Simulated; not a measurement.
# Ba8F15, r2SCAN: a self-consistent calculation at fixed positions

Program: an electronic-structure code (development build), plane waves with its own PAW datasets. The cell is a crystal's, with a point defect. It was generated, and needn't be a real material.

## Input

Lengths are in Å, energies in eV and positions fractional. Keys for the starting density, mixing and convergence are left out.

```yaml
crystal:
  lattice:
    - [0.0, 6.14415123, 6.14415123]
    - [6.14415123, 0.0, 6.14415123]
    - [6.14415123, 6.14415123, 0.0]
  atoms:
    - { symbol: Ba, position: [0.006292927, 0.006292927, 0.006292927], spin: 0.25 }
    - { symbol: Ba, position: [0.006292927, 0.006292927, 0.48112122], spin: 0.25 }
    - { symbol: Ba, position: [0.006292927, 0.48112122, 0.006292927], spin: 0.25 }
    - { symbol: Ba, position: [0.0, 0.5, 0.5] }
    - { symbol: Ba, position: [0.48112122, 0.006292927, 0.006292927], spin: 0.25 }
    - { symbol: Ba, position: [0.5, 0.0, 0.5] }
    - { symbol: Ba, position: [0.5, 0.5, 0.0] }
    - { symbol: Ba, position: [0.5, 0.5, 0.5] }
    - { symbol: F, position: [0.125, 0.125, 0.125] }
    - { symbol: F, position: [0.125, 0.125, 0.625] }
    - { symbol: F, position: [0.125, 0.625, 0.125] }
    - { symbol: F, position: [0.125, 0.625, 0.625] }
    - { symbol: F, position: [0.625, 0.125, 0.125] }
    - { symbol: F, position: [0.625, 0.125, 0.625] }
    - { symbol: F, position: [0.625, 0.625, 0.125] }
    - { symbol: F, position: [0.625, 0.625, 0.625] }
    - { symbol: F, position: [0.375, 0.375, 0.375] }
    - { symbol: F, position: [0.375, 0.375, 0.875] }
    - { symbol: F, position: [0.375, 0.875, 0.375] }
    - { symbol: F, position: [0.375, 0.875, 0.875] }
    - { symbol: F, position: [0.875, 0.375, 0.375] }
    - { symbol: F, position: [0.875, 0.375, 0.875] }
    - { symbol: F, position: [0.875, 0.875, 0.375] }
kpoints:
  mp_grid: { grid: [3, 3, 3], shift: [0.0, 0.0, 0.0] }
magnetization:
  spin_polarized: true
scf:
  occupations: { method: fermi_dirac, width: 0.0143 }
hamiltonian:
  pseudopotentials: { kind: paw }
  xc: r2scan
basis:
  ecutwfc: 500
```

## Result

- Free energy: -59911.7903 eV per cell, -2604.8604 eV per atom (its zero depends on the PAW datasets)
- Energy extrapolated to zero smearing: -59911.7903 eV per cell
- Valence electrons: 185
- k-points at the start of the run: 4
- Spin: collinear
- Total spin moment of the cell: about -1.0 μB

Electrons near each atom are the smooth valence density's integral over a sphere (radii in Å: Ba 1.40, F 0.96). The spheres may overlap, only waves up to 11 Å⁻¹ are summed, and the values aren't ionic charges. The spin moments are the program's own, from other spheres that don't overlap.

| Atom | Electrons | Spin moment, μB |
|---|---|---|
| Ba 1 | 7.38 | -0.02 |
| Ba 2 | 7.38 | -0.02 |
| Ba 3 | 7.38 | -0.02 |
| Ba 4 | 7.37 | 0.00 |
| Ba 5 | 7.38 | -0.02 |
| Ba 6 | 7.37 | 0.00 |
| Ba 7 | 7.37 | 0.00 |
| Ba 8 | 7.37 | 0.00 |
| F 9 | 6.78 | -0.01 |
| F 10 | 6.73 | -0.01 |
| F 11 | 6.73 | -0.01 |
| F 12 | 6.73 | -0.01 |
| F 13 | 6.73 | -0.01 |
| F 14 | 6.73 | -0.01 |
| F 15 | 6.73 | -0.01 |
| F 16 | 6.74 | 0.00 |
| F 17 | 6.74 | 0.00 |
| F 18 | 6.74 | 0.00 |
| F 19 | 6.74 | 0.00 |
| F 20 | 6.74 | 0.00 |
| F 21 | 6.74 | 0.00 |
| F 22 | 6.74 | 0.00 |
| F 23 | 6.74 | 0.00 |

Long-wave Fourier components of the smooth valence density, as its integral over the cell times exp(-iG·r), in electrons:

| h k l | d, Å | Re | Im |
|---|---|---|---|
| 0 0 1 | 7.095 | -4.73 | -6.53 |
| 0 1 0 | 7.095 | -4.73 | -6.53 |
| 1 0 0 | 7.095 | -4.73 | -6.53 |
| 1 1 1 | 7.095 | 4.73 | -6.53 |
| 0 1 1 | 6.144 | 0.00 | -8.83 |
| 1 0 1 | 6.144 | 0.00 | -8.83 |
| 1 1 0 | 6.144 | 0.00 | -8.83 |
| 0 1 -1 | 4.345 | -6.12 | 0.00 |
| 1 0 -1 | 4.345 | -6.12 | 0.00 |
| 1 1 2 | 4.345 | 6.12 | 0.00 |
| 1 2 1 | 4.345 | 6.12 | 0.00 |
| 1 -1 0 | 4.345 | -6.12 | 0.00 |
| 2 1 1 | 4.345 | 6.12 | 0.00 |
| 0 1 2 | 3.705 | 4.07 | -4.62 |

This state isn't known to be the ground state.
